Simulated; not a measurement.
# Cd2, PBE0: a self-consistent calculation at fixed positions

Program: an electronic-structure code (development build), plane waves with its own PAW datasets. The cell is a crystal's, with a point defect. It was generated, and needn't be a real material.

## Input

Lengths are in Å, energies in eV and positions fractional. Keys for the starting density, mixing and convergence are left out.

```yaml
crystal:
  lattice:
    - [2.523961, 4.305572, -0.060777]
    - [-2.463395, 4.270604, 0.080869]
    - [-0.099629, 0.008159, 3.534282]
  atoms:
    - { symbol: Cd, position: [0.324787, 0.335047, 0.500658] }
    - { symbol: Cd, position: [0.672081, 0.666189, 0.508221] }
kpoints:
  mp_grid: { grid: [3, 3, 3], shift: [0, 0, 0] }
magnetization:
  spin_polarized: false
scf:
  occupations: { method: fermi_dirac }
hamiltonian:
  pseudopotentials: { kind: paw }
  xc: pbe0
basis:
  ecutwfc: 420
```

## Result

The hybrid ran on the mesh above. Its free energy and density were then corrected to a 4×4×5 mesh, by adding the change that a PBE run showed between the two meshes.

- Free energy: -16514.0735 eV per cell, -8257.0368 eV per atom (its zero depends on the PAW datasets)
- Valence electrons: 40
- k-points at the start of the run: 14
- Spin: not polarised

Electrons near each atom are the smooth valence density's integral over a sphere (radii in Å: Cd 1.40). The spheres may overlap, only waves up to 11 Å⁻¹ are summed, and the values aren't ionic charges.

| Atom | Electrons |
|---|---|
| Cd 1 | 18.66 |
| Cd 2 | 18.66 |

Long-wave Fourier components of the smooth valence density, as its integral over the cell times exp(-iG·r), in electrons:

| h k l | d, Å | Re | Im |
|---|---|---|---|
| 1 0 0 | 4.334 | -15.0 | -0.15 |
| 1 1 0 | 4.288 | -17.2 | -0.10 |
| 0 1 0 | 4.281 | -16.3 | 0.06 |
| 0 0 1 | 3.530 | -29.6 | 0.83 |
| 1 0 -1 | 2.802 | 12.4 | 0.47 |
| 0 1 1 | 2.795 | 12.4 | -0.40 |
| 1 1 1 | 2.732 | 13.9 | -0.30 |
| 1 1 -1 | 2.718 | 12.8 | 0.43 |
| 1 0 1 | 2.677 | 10.9 | -0.20 |
| 0 1 -1 | 2.657 | 13.0 | 0.31 |
| 2 1 0 | 2.495 | 23.3 | 0.37 |
| 1 -1 0 | 2.490 | 23.3 | 0.32 |
| 1 2 0 | 2.464 | 23.1 | 0.05 |
| 2 0 0 | 2.167 | -11.6 | -0.23 |

This state isn't known to be the ground state.
